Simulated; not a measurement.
# Cu5Sr, PBE: a self-consistent calculation at fixed positions

Program: an electronic-structure code (development build), plane waves with its own PAW datasets. The cell is strained, with displaced atoms. It was generated, and needn't be a real material.

## Input

Lengths are in Å, energies in eV and positions fractional. Keys for the starting density, mixing and convergence are left out.

```yaml
crystal:
  lattice:
    - [5.09305, 0.05103, 0.023405]
    - [-2.502332, 4.383876, -0.000339]
    - [0.018053, 0.010121, 3.961207]
  atoms:
    - { symbol: Cu, position: [0.332488, 0.678641, 0.022611] }
    - { symbol: Cu, position: [0.634875, 0.296659, 0.978792] }
    - { symbol: Sr, position: [0.010414, 0.024435, 0.872478] }
    - { symbol: Cu, position: [0.474411, 0.973515, 0.498391] }
    - { symbol: Cu, position: [0.496182, 0.431792, 0.492338] }
    - { symbol: Cu, position: [0.990953, 0.461434, 0.52397] }
kpoints:
  mp_grid: { grid: [4, 4, 5], shift: [0.5, 0.0, 0.0] }
magnetization:
  spin_polarized: false
scf:
  occupations: { method: methfessel_paxton, width: 0.0237 }
  lower_state_search: "off"
hamiltonian:
  pseudopotentials: { kind: paw }
  xc: pbe
basis:
  ecutwfc: 420
```

## Result

- Free energy: -36669.2292 eV per cell, -6111.5382 eV per atom (its zero depends on the PAW datasets)
- Energy extrapolated to zero smearing: -36669.2291 eV per cell
- Valence electrons: 105
- k-points at the start of the run: 40
- Spin: not polarised

Electrons near each atom are the smooth valence density's integral over a sphere (radii in Å: Cu 1.40, Sr 1.40). The spheres may overlap, only waves up to 11 Å⁻¹ are summed, and the values aren't ionic charges.

| Atom | Electrons |
|---|---|
| Cu 1 | 18.73 |
| Cu 2 | 18.88 |
| Sr 3 | 8.24 |
| Cu 4 | 18.94 |
| Cu 5 | 18.85 |
| Cu 6 | 18.81 |

Long-wave Fourier components of the smooth valence density, as the integral over the cell of the density times exp(-iG·r), in electrons:

| h k l | d, Å | Re | Im |
|---|---|---|---|
| 1 0 0 | 4.448 | -29.1 | -4.58 |
| 0 1 0 | 4.409 | -20.3 | -10.1 |
| 1 -1 0 | 4.372 | -29.3 | -3.26 |
| 0 0 1 | 3.961 | -11.9 | 5.80 |
| 1 0 1 | 2.974 | -2.14 | 6.01 |
| 0 1 1 | 2.954 | 10.0 | 7.72 |
| 1 -1 1 | 2.943 | 5.08 | 3.59 |
| 1 0 -1 | 2.943 | 4.21 | -6.02 |
| 0 1 -1 | 2.939 | 1.10 | 3.85 |
| 1 -1 -1 | 2.928 | 0.34 | 2.09 |
| 1 1 0 | 2.568 | 15.8 | 1.48 |
| 2 -1 0 | 2.546 | 17.7 | 12.3 |
| 1 -2 0 | 2.524 | 19.6 | 6.09 |
| 2 0 0 | 2.224 | 31.2 | 3.89 |

This state isn't known to be the ground state.
